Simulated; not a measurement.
# ZnEr, r2SCAN: a self-consistent calculation at fixed positions

Program: an electronic-structure code (development build), plane waves with its own PAW datasets. The cell is a known structure type with other elements put in, at an estimated volume. It was generated, and needn't be a real material.

## Input

Lengths are in Å, energies in eV and positions fractional. Keys for the starting density, mixing and convergence are left out.

```yaml
crystal:
  lattice:
    - [3.629962, 0.0, 0.0]
    - [0.0, 3.629962, 0.0]
    - [0.0, 0.0, 3.629962]
  atoms:
    - { symbol: Zn, position: [0.0, 0.0, 0.0] }
    - { symbol: Er, position: [0.5, 0.5, 0.5] }
kpoints:
  mp_grid: { grid: [5, 5, 5], shift: [0.5, 0.5, 0.5] }
magnetization:
  spin_polarized: false
scf:
  occupations: { method: fermi_dirac, width: 0.056 }
  lower_state_search: standard
hamiltonian:
  pseudopotentials: { kind: paw }
  xc: r2scan
basis:
  ecutwfc: 500
```

## Result

- Free energy: -15422.9829 eV per cell, -7711.4915 eV per atom (its zero depends on the PAW datasets)
- Energy extrapolated to zero smearing: -15422.9003 eV per cell
- Valence electrons: 34
- k-points at the start of the run: 63 (the crystal's symmetry wasn't imposed)
- Spin: not polarised

Electrons near each atom are the smooth valence density's integral over a sphere (radii in Å: Zn 1.40, Er 1.40). The spheres may overlap, only waves up to 11 Å⁻¹ are summed, and the values aren't ionic charges.

| Atom | Electrons |
|---|---|
| Zn 1 | 11.16 |
| Er 2 | 20.02 |

Long-wave Fourier components of the smooth valence density, as its integral over the cell times exp(-iG·r), in electrons:

| h k l | d, Å | Re | Im |
|---|---|---|---|
| 0 0 1 | 3.630 | -6.84 | 0.00 |
| 0 1 0 | 3.630 | -6.84 | 0.00 |
| 1 0 0 | 3.630 | -6.84 | 0.00 |
| 0 1 1 | 2.567 | 20.7 | 0.00 |
| 0 1 -1 | 2.567 | 20.7 | 0.00 |
| 1 0 1 | 2.567 | 20.7 | 0.00 |
| 1 0 -1 | 2.567 | 20.7 | 0.00 |
| 1 1 0 | 2.567 | 20.7 | 0.00 |
| 1 -1 0 | 2.567 | 20.7 | 0.00 |
| 1 1 1 | 2.096 | -4.36 | 0.00 |
| 1 1 -1 | 2.096 | -4.36 | 0.00 |
| 1 -1 1 | 2.096 | -4.36 | 0.00 |
| 1 -1 -1 | 2.096 | -4.36 | 0.00 |
| 0 0 2 | 1.815 | 15.0 | 0.00 |

This state isn't known to be the ground state.
